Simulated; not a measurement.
# F4GaInCd, r2SCAN +U: a self-consistent calculation at fixed positions

Program: an electronic-structure code (development build), plane waves with its own PAW datasets. The cell is a known structure type with other elements put in, at an estimated volume. It was generated, and needn't be a real material.

## Input

Lengths are in Å, energies in eV and positions fractional. Keys for the starting density, mixing and convergence are left out.

```yaml
crystal:
  lattice:
    - [3.582291, 0.0, 0.0]
    - [-1.791146, 3.102356, 0.0]
    - [0.0, 0.0, 11.64359]
  atoms:
    - { symbol: F, position: [0.0, 0.0, 0.342] }
    - { symbol: F, position: [0.3333, 0.6667, 0.102] }
    - { symbol: Ga, position: [0.3333, 0.6667, 0.286] }
    - { symbol: In, position: [0.3333, 0.6667, 0.804] }
    - { symbol: Cd, position: [0.0, 0.0, 0.537] }
    - { symbol: F, position: [0.6667, 0.3333, 0.923] }
    - { symbol: F, position: [0.3333, 0.6667, 0.611] }
kpoints:
  mp_grid: { grid: [6, 6, 2], shift: [0.0, 0.0, 0.5] }
magnetization:
  spin_polarized: false
scf:
  occupations: { method: fermi_dirac }
  lower_state_search: "off"
hamiltonian:
  pseudopotentials: { kind: paw }
  xc: r2scan
  hubbard:
    projectors: all-electron-ortho-atomic
    sites: [{ species: In, l: d, u_eff: 9.67 }]
basis:
  ecutwfc: 500
```

## Result

- Free energy: -20907.2618 eV per cell, -2986.7517 eV per atom (its zero depends on the PAW datasets)
- Energy extrapolated to zero smearing: -20907.2324 eV per cell
- Valence electrons: 74
- k-points at the start of the run: 21
- Spin: not polarised

Electrons near each atom are the smooth valence density's integral over a sphere (radii in Å: F 0.96, Ga 1.40, In 1.40, Cd 1.40). The spheres may overlap, only waves up to 11 Å⁻¹ are summed, and the values aren't ionic charges.

| Atom | Electrons |
|---|---|
| F 1 | 6.74 |
| F 2 | 6.57 |
| Ga 3 | 11.70 |
| In 4 | 11.19 |
| Cd 5 | 18.62 |
| F 6 | 6.61 |
| F 7 | 6.75 |

Eigenvalues of the Hubbard occupation matrices (for one spin):

- In 4 4d: 1.00 1.00 1.00 1.00 1.00

Long-wave Fourier components of the smooth valence density, as its integral over the cell times exp(-iG·r), in electrons:

| h k l | d, Å | Re | Im |
|---|---|---|---|
| 0 0 1 | 11.644 | -14.7 | 1.58 |
| 0 0 2 | 5.822 | 1.40 | 2.37 |
| 0 0 3 | 3.881 | -5.51 | 17.2 |
| 0 1 0 | 3.102 | 2.50 | 19.4 |
| 1 0 0 | 3.102 | 2.50 | -19.4 |
| 1 -1 0 | 3.102 | 2.49 | 19.4 |
| 0 1 1 | 2.998 | -15.3 | -5.73 |
| 0 1 -1 | 2.998 | -22.3 | -1.71 |
| 1 0 1 | 2.998 | -22.3 | 1.71 |
| 1 0 -1 | 2.998 | -15.3 | 5.73 |
| 1 -1 1 | 2.998 | -15.3 | -5.73 |
| 1 -1 -1 | 2.998 | -22.3 | -1.71 |
| 0 0 4 | 2.911 | -0.32 | -28.5 |
| 0 1 2 | 2.738 | 18.5 | -14.0 |

This state isn't known to be the ground state.
